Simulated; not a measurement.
# V2Si4, PBEsol: a self-consistent calculation at fixed positions

Program: an electronic-structure code (development build), plane waves with its own PAW datasets. The cell is a known structure type with other elements put in, at an estimated volume. It was generated, and needn't be a real material.

## Input

Lengths are in Å, energies in eV and positions fractional. Keys for the starting density, mixing and convergence are left out.

```yaml
crystal:
  lattice:
    - [5.072803, 0.0, 0.0]
    - [0.0, 5.685769, 0.0]
    - [0.0, 0.0, 2.780701]
  atoms:
    - { symbol: V, position: [0.0, 0.0, 0.0] }
    - { symbol: V, position: [0.5, 0.5, 0.5] }
    - { symbol: Si, position: [0.188, 0.357, 0.0] }
    - { symbol: Si, position: [0.812, 0.643, 0.0] }
    - { symbol: Si, position: [0.688, 0.143, 0.5] }
    - { symbol: Si, position: [0.312, 0.857, 0.5] }
kpoints:
  mp_grid: { grid: [4, 3, 6], shift: [0.0, 0.5, 0.0] }
magnetization:
  spin_polarized: true
  magnetic_field: -86.87
scf:
  occupations: { method: methfessel_paxton, width: 0.0521 }
hamiltonian:
  pseudopotentials: { kind: paw }
  xc: pbesol
basis:
  ecutwfc: 420
```

## Result

- Free energy: -8251.6515 eV per cell, -1375.2752 eV per atom (its zero depends on the PAW datasets)
- Energy extrapolated to zero smearing: -8251.6511 eV per cell
- Valence electrons: 42
- k-points at the start of the run: 24
- Spin: collinear
- Total spin moment of the cell: about -0.8 μB

Electrons near each atom are the smooth valence density's integral over a sphere (radii in Å: V 1.40, Si 1.40). The spheres may overlap, only waves up to 11 Å⁻¹ are summed, and the values aren't ionic charges. The spin moments are the program's own, from other spheres that don't overlap.

| Atom | Electrons | Spin moment, μB |
|---|---|---|
| V 1 | 13.32 | -0.23 |
| V 2 | 13.32 | -0.23 |
| Si 3 | 3.81 | -0.01 |
| Si 4 | 3.81 | -0.01 |
| Si 5 | 3.81 | -0.01 |
| Si 6 | 3.81 | -0.01 |

Long-wave Fourier components of the smooth valence density, as its integral over the cell times exp(-iG·r), in electrons:

| h k l | d, Å | Re | Im |
|---|---|---|---|
| 1 1 0 | 3.785 | 17.9 | 0.00 |
| 1 -1 0 | 3.785 | 17.9 | 0.00 |
| 0 2 0 | 2.843 | 15.4 | 0.00 |
| 2 0 0 | 2.536 | 12.9 | 0.00 |
| 0 1 1 | 2.498 | 13.1 | 0.00 |
| 0 1 -1 | 2.498 | 13.1 | 0.00 |
| 1 2 0 | 2.480 | 1.93 | 0.00 |
| 1 -2 0 | 2.480 | -1.93 | 0.00 |
| 1 0 1 | 2.438 | 14.8 | 0.00 |
| 1 0 -1 | 2.438 | 14.8 | 0.00 |
| 2 1 0 | 2.316 | -0.64 | 0.00 |
| 2 -1 0 | 2.316 | 0.64 | 0.00 |
| 1 1 1 | 2.241 | -0.74 | 0.00 |
| 1 1 -1 | 2.241 | -0.74 | 0.00 |

This state isn't known to be the ground state.
